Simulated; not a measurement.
# Ga8Se8, PBEsol: a self-consistent calculation at fixed positions

Program: an electronic-structure code (development build), plane waves with its own PAW datasets. The cell is strained, with displaced atoms. It was generated, and needn't be a real material.

## Input

Lengths are in Å, energies in eV and positions fractional. Keys for the starting density, mixing and convergence are left out.

```yaml
crystal:
  lattice:
    - [3.662356, 0.003398, 0.008502]
    - [-1.828235, 3.155993, -0.006561]
    - [0.07243, -0.02272, 31.262687]
  atoms:
    - { symbol: Ga, position: [0.022319, 0.02323, 0.037468] }
    - { symbol: Ga, position: [0.982057, 0.987389, 0.539986] }
    - { symbol: Se, position: [0.682555, 0.335863, 0.923187] }
    - { symbol: Se, position: [0.343402, 0.65478, 0.426723] }
    - { symbol: Ga, position: [0.329409, 0.679792, 0.212178] }
    - { symbol: Ga, position: [0.669853, 0.324933, 0.710174] }
    - { symbol: Ga, position: [0.327669, 0.65395, 0.289315] }
    - { symbol: Ga, position: [0.662504, 0.328825, 0.788439] }
    - { symbol: Ga, position: [0.00772, 0.993657, 0.959173] }
    - { symbol: Ga, position: [0.007045, 0.021083, 0.461415] }
    - { symbol: Se, position: [0.012262, 0.001446, 0.176168] }
    - { symbol: Se, position: [0.00221, 0.005413, 0.678928] }
    - { symbol: Se, position: [0.008206, 0.005816, 0.327812] }
    - { symbol: Se, position: [0.996993, 0.013217, 0.829026] }
    - { symbol: Se, position: [0.650679, 0.330192, 0.073847] }
    - { symbol: Se, position: [0.376583, 0.677126, 0.576479] }
kpoints:
  mp_grid: { grid: [6, 6, 1], shift: [0.5, 0.0, 0.0] }
magnetization:
  spin_polarized: false
scf:
  occupations: { method: fermi_dirac }
  lower_state_search: "off"
hamiltonian:
  pseudopotentials: { kind: paw }
  xc: pbesol
basis:
  ecutwfc: 420
```

## Result

- Free energy: -73347.1104 eV per cell, -4584.1944 eV per atom (its zero depends on the PAW datasets)
- Energy extrapolated to zero smearing: -73347.1097 eV per cell
- Valence electrons: 232
- k-points at the start of the run: 18
- Spin: not polarised

Electrons near each atom are the smooth valence density's integral over a sphere (radii in Å: Ga 1.40, Se 1.40). The spheres may overlap, only waves up to 11 Å⁻¹ are summed, and the values aren't ionic charges.

| Atom | Electrons |
|---|---|
| Ga 1 | 12.28 |
| Ga 2 | 12.31 |
| Se 3 | 15.18 |
| Se 4 | 15.21 |
| Ga 5 | 12.33 |
| Ga 6 | 12.44 |
| Ga 7 | 12.24 |
| Ga 8 | 12.17 |
| Ga 9 | 12.30 |
| Ga 10 | 12.34 |
| Se 11 | 15.16 |
| Se 12 | 15.25 |
| Se 13 | 15.13 |
| Se 14 | 15.08 |
| Se 15 | 15.17 |
| Se 16 | 15.18 |

Long-wave Fourier components of the smooth valence density, as its integral over the cell times exp(-iG·r), in electrons:

| h k l | d, Å | Re | Im |
|---|---|---|---|
| 0 0 1 | 31.262 | 0.10 | 0.97 |
| 0 0 2 | 15.631 | 0.12 | 1.66 |
| 0 0 3 | 10.421 | 0.06 | 0.85 |
| 0 0 4 | 7.816 | 16.2 | 1.65 |
| 0 0 5 | 6.253 | -1.77 | -1.16 |
| 0 0 6 | 5.210 | -0.67 | -5.66 |
| 0 0 7 | 4.466 | 2.26 | -3.49 |
| 0 0 8 | 3.908 | -110 | 5.79 |
| 0 0 9 | 3.474 | 0.30 | -4.62 |
| 1 0 0 | 3.171 | 38.6 | -0.69 |
| 1 -1 0 | 3.166 | 43.7 | 2.52 |
| 0 1 0 | 3.158 | 41.7 | -3.82 |
| 1 0 1 | 3.156 | -31.8 | 30.2 |
| 1 0 -1 | 3.154 | 37.6 | 30.8 |

This state isn't known to be the ground state.
